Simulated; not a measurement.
# Au2Rb2I6, PBE: a self-consistent calculation at fixed positions

Program: an electronic-structure code (development build), plane waves with its own PAW datasets. The cell is strained, with displaced atoms. It was generated, and needn't be a real material.

## Input

Lengths are in Å, energies in eV and positions fractional. Keys for the starting density, mixing and convergence are left out.

```yaml
crystal:
  lattice:
    - [3.249404, 3.92803, 5.809437]
    - [3.279873, -3.990392, 5.833936]
    - [8.603449, -0.033515, -0.088803]
  atoms:
    - { symbol: Au, position: [0.996582, 0.003664, 0.00431] }
    - { symbol: Au, position: [0.512277, 0.502788, 0.490817] }
    - { symbol: Rb, position: [0.738348, 0.729219, 0.761751] }
    - { symbol: Rb, position: [0.257499, 0.26846, 0.257971] }
    - { symbol: I, position: [0.270776, 0.793272, 0.189342] }
    - { symbol: I, position: [0.200001, 0.734075, 0.807108] }
    - { symbol: I, position: [0.730607, 0.206484, 0.818444] }
    - { symbol: I, position: [0.799835, 0.283092, 0.188684] }
    - { symbol: I, position: [0.726121, 0.704344, 0.364273] }
    - { symbol: I, position: [0.299394, 0.27755, 0.658085] }
kpoints:
  mp_grid: { grid: [3, 3, 3], shift: [0.0, 0.5, 0.0] }
magnetization:
  spin_polarized: false
scf:
  occupations: { method: fermi_dirac }
  lower_state_search: "off"
hamiltonian:
  pseudopotentials: { kind: paw }
  xc: pbe
basis:
  ecutwfc: 420
```

## Result

- Free energy: -77917.2855 eV per cell, -7791.7286 eV per atom (its zero depends on the PAW datasets)
- Energy extrapolated to zero smearing: -77917.2795 eV per cell
- Valence electrons: 158
- k-points at the start of the run: 14
- Spin: not polarised

Electrons near each atom are the smooth valence density's integral over a sphere (radii in Å: Au 1.40, Rb 1.40, I 1.40). The spheres may overlap, only waves up to 11 Å⁻¹ are summed, and the values aren't ionic charges.

| Atom | Electrons |
|---|---|
| Au 1 | 17.87 |
| Au 2 | 17.94 |
| Rb 3 | 7.44 |
| Rb 4 | 7.44 |
| I 5 | 15.10 |
| I 6 | 15.07 |
| I 7 | 15.11 |
| I 8 | 15.08 |
| I 9 | 15.21 |
| I 10 | 15.14 |

Long-wave Fourier components of the smooth valence density, as the integral over the cell of the density times exp(-iG·r), in electrons:

| h k l | d, Å | Re | Im |
|---|---|---|---|
| 0 0 1 | 7.548 | 4.99 | -0.31 |
| 0 1 0 | 6.579 | -5.21 | -0.24 |
| 1 0 0 | 6.540 | -2.23 | 2.22 |
| 1 1 1 | 6.325 | 5.33 | -0.37 |
| 1 1 0 | 5.855 | 45.9 | -2.74 |
| 0 1 1 | 5.805 | 46.1 | 0.72 |
| 1 0 1 | 5.755 | 46.3 | -2.51 |
| 0 1 -1 | 4.400 | 27.1 | -4.37 |
| 1 0 -1 | 4.399 | 27.1 | 0.48 |
| 1 1 2 | 4.228 | 9.46 | -2.58 |
| 1 -1 0 | 3.959 | 14.8 | -4.71 |
| 1 2 1 | 3.892 | 13.7 | 0.63 |
| 2 1 1 | 3.861 | 12.3 | 2.13 |
| 1 1 -1 | 3.822 | 54.9 | 2.51 |

This state isn't known to be the ground state.
